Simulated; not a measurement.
# Mg2In4S8, PBE: a self-consistent calculation at fixed positions

Program: an electronic-structure code (development build), plane waves with its own PAW datasets. The cell is disordered. It was generated, and needn't be a real material.

## Input

Lengths are in Å, energies in eV and positions fractional. Keys for the starting density, mixing and convergence are left out.

```yaml
crystal:
  lattice:
    - [7.791796, -0.568786, 0.876015]
    - [-0.815149, 8.054047, -0.313017]
    - [-0.114313, -0.701875, 5.434925]
  atoms:
    - { symbol: Mg, position: [0.663436, 0.462174, 0.516685] }
    - { symbol: Mg, position: [0.291207, 0.555919, 0.135008] }
    - { symbol: In, position: [0.711424, 0.895413, 0.593973] }
    - { symbol: In, position: [0.242972, 0.352943, 0.593144] }
    - { symbol: In, position: [0.697387, 0.673674, 0.061726] }
    - { symbol: In, position: [0.036348, 0.95109, 0.915943] }
    - { symbol: S, position: [0.999768, 0.582865, 0.759017] }
    - { symbol: S, position: [0.229359, 0.876438, 0.433765] }
    - { symbol: S, position: [0.999641, 0.284063, 0.199088] }
    - { symbol: S, position: [0.818268, 0.254613, 0.800575] }
    - { symbol: S, position: [0.483135, 0.150534, 0.718758] }
    - { symbol: S, position: [0.373815, 0.845438, 0.865844] }
    - { symbol: S, position: [0.392287, 0.129312, 0.195213] }
    - { symbol: S, position: [0.706907, 0.044586, 0.139582] }
kpoints:
  mp_grid: { grid: [3, 3, 4], shift: [0.0, 0.0, 0.5] }
magnetization:
  spin_polarized: false
scf:
  occupations: { method: fermi_dirac }
  lower_state_search: "off"
hamiltonian:
  pseudopotentials: { kind: paw }
  xc: pbe
basis:
  ecutwfc: 420
```

## Result

- Free energy: -33451.6560 eV per cell, -2389.4040 eV per atom (its zero depends on the PAW datasets)
- Energy extrapolated to zero smearing: -33451.4987 eV per cell
- Valence electrons: 120
- k-points at the start of the run: 18
- Spin: not polarised

Electrons near each atom are the smooth valence density's integral over a sphere (radii in Å: Mg 1.40, In 1.40, S 1.32). The spheres may overlap, only waves up to 11 Å⁻¹ are summed, and the values aren't ionic charges.

| Atom | Electrons |
|---|---|
| Mg 1 | 8.62 |
| Mg 2 | 8.64 |
| In 3 | 11.30 |
| In 4 | 11.31 |
| In 5 | 11.33 |
| In 6 | 11.25 |
| S 7 | 5.08 |
| S 8 | 5.00 |
| S 9 | 5.05 |
| S 10 | 5.01 |
| S 11 | 5.06 |
| S 12 | 5.06 |
| S 13 | 4.99 |
| S 14 | 5.07 |

Long-wave Fourier components of the smooth valence density, as its integral over the cell times exp(-iG·r), in electrons:

| h k l | d, Å | Re | Im |
|---|---|---|---|
| 0 1 0 | 7.886 | 3.11 | 3.45 |
| 1 0 0 | 7.718 | -2.75 | 4.08 |
| 1 -1 0 | 6.028 | 12.2 | 6.51 |
| 0 0 1 | 5.393 | 4.07 | 10.4 |
| 1 1 0 | 5.115 | -6.60 | 3.68 |
| 0 1 -1 | 4.798 | 5.44 | 5.56 |
| 1 0 1 | 4.579 | 4.50 | 4.95 |
| 1 -1 1 | 4.410 | 5.87 | 0.87 |
| 1 0 -1 | 4.278 | 12.0 | -5.80 |
| 0 1 1 | 4.171 | 7.49 | 18.3 |
| 0 2 0 | 3.943 | 10.1 | 10.6 |
| 2 0 0 | 3.859 | -23.7 | -9.74 |
| 1 1 -1 | 3.805 | 14.1 | -1.70 |
| 1 -2 0 | 3.768 | -3.79 | -9.11 |

This state isn't known to be the ground state.
